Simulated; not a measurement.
# SH2, r2SCAN: a self-consistent calculation at fixed positions

Program: an electronic-structure code (development build), plane waves with its own PAW datasets. The system is an isolated atom, molecule or cluster in a periodic box.

## Input

Lengths are in Å, energies in eV and positions fractional. Keys for the starting density, mixing and convergence are left out.

```yaml
crystal:
  lattice:
    - [8.363263, 0.0, 0.0]
    - [0.0, 9.252649, 0.0]
    - [0.0, 0.0, 8.466861]
  atoms:
    - { symbol: S, position: [0.508915132, 0.483984006, 0.559707948] }
    - { symbol: H, position: [0.445746042, 0.402899926, 0.440292052] }
    - { symbol: H, position: [0.554253958, 0.597100074, 0.466244971] }
kpoints:
  mp_grid: { grid: [1, 1, 1], shift: [0.0, 0.0, 0.0] }
magnetization:
  spin_polarized: false
scf:
  occupations: { method: fermi_dirac }
  lower_state_search: "off"
hamiltonian:
  pseudopotentials: { kind: paw }
  xc: r2scan
basis:
  ecutwfc: 500
```

## Result

- Free energy: -937.9603 eV per cell, -312.6534 eV per atom (its zero depends on the PAW datasets)
- Energy extrapolated to zero smearing: -937.9603 eV per cell
- Valence electrons: 8
- k-points at the start of the run: 1
- Spin: not polarised

Electrons near each atom are the smooth valence density's integral over a sphere (radii in Å: S 1.32, H 0.66). The spheres may overlap, only waves up to 11 Å⁻¹ are summed, and the values aren't ionic charges.

| Atom | Electrons |
|---|---|
| S 1 | 5.58 |
| H 2 | 0.74 |
| H 3 | 0.73 |

Long-wave Fourier components of the smooth valence density, as its integral over the cell times exp(-iG·r), in electrons:

| h k l | d, Å | Re | Im |
|---|---|---|---|
| 0 1 0 | 9.253 | -7.07 | -0.57 |
| 0 0 1 | 8.467 | -6.81 | 1.56 |
| 1 0 0 | 8.363 | -7.07 | 0.31 |
| 0 1 1 | 6.246 | 6.12 | -1.02 |
| 0 1 -1 | 6.246 | 5.90 | 1.93 |
| 1 1 0 | 6.204 | 6.09 | 0.23 |
| 1 -1 0 | 6.204 | 6.43 | -0.77 |
| 1 0 1 | 5.950 | 5.91 | -1.65 |
| 1 0 -1 | 5.950 | 6.14 | 1.09 |
| 1 1 1 | 5.005 | -5.15 | 1.25 |
| 1 1 -1 | 5.005 | -5.15 | -1.56 |
| 1 -1 1 | 5.005 | -5.30 | 1.83 |
| 1 -1 -1 | 5.005 | -5.69 | -0.54 |
| 0 2 0 | 4.626 | 4.84 | 0.87 |

This state isn't known to be the ground state.
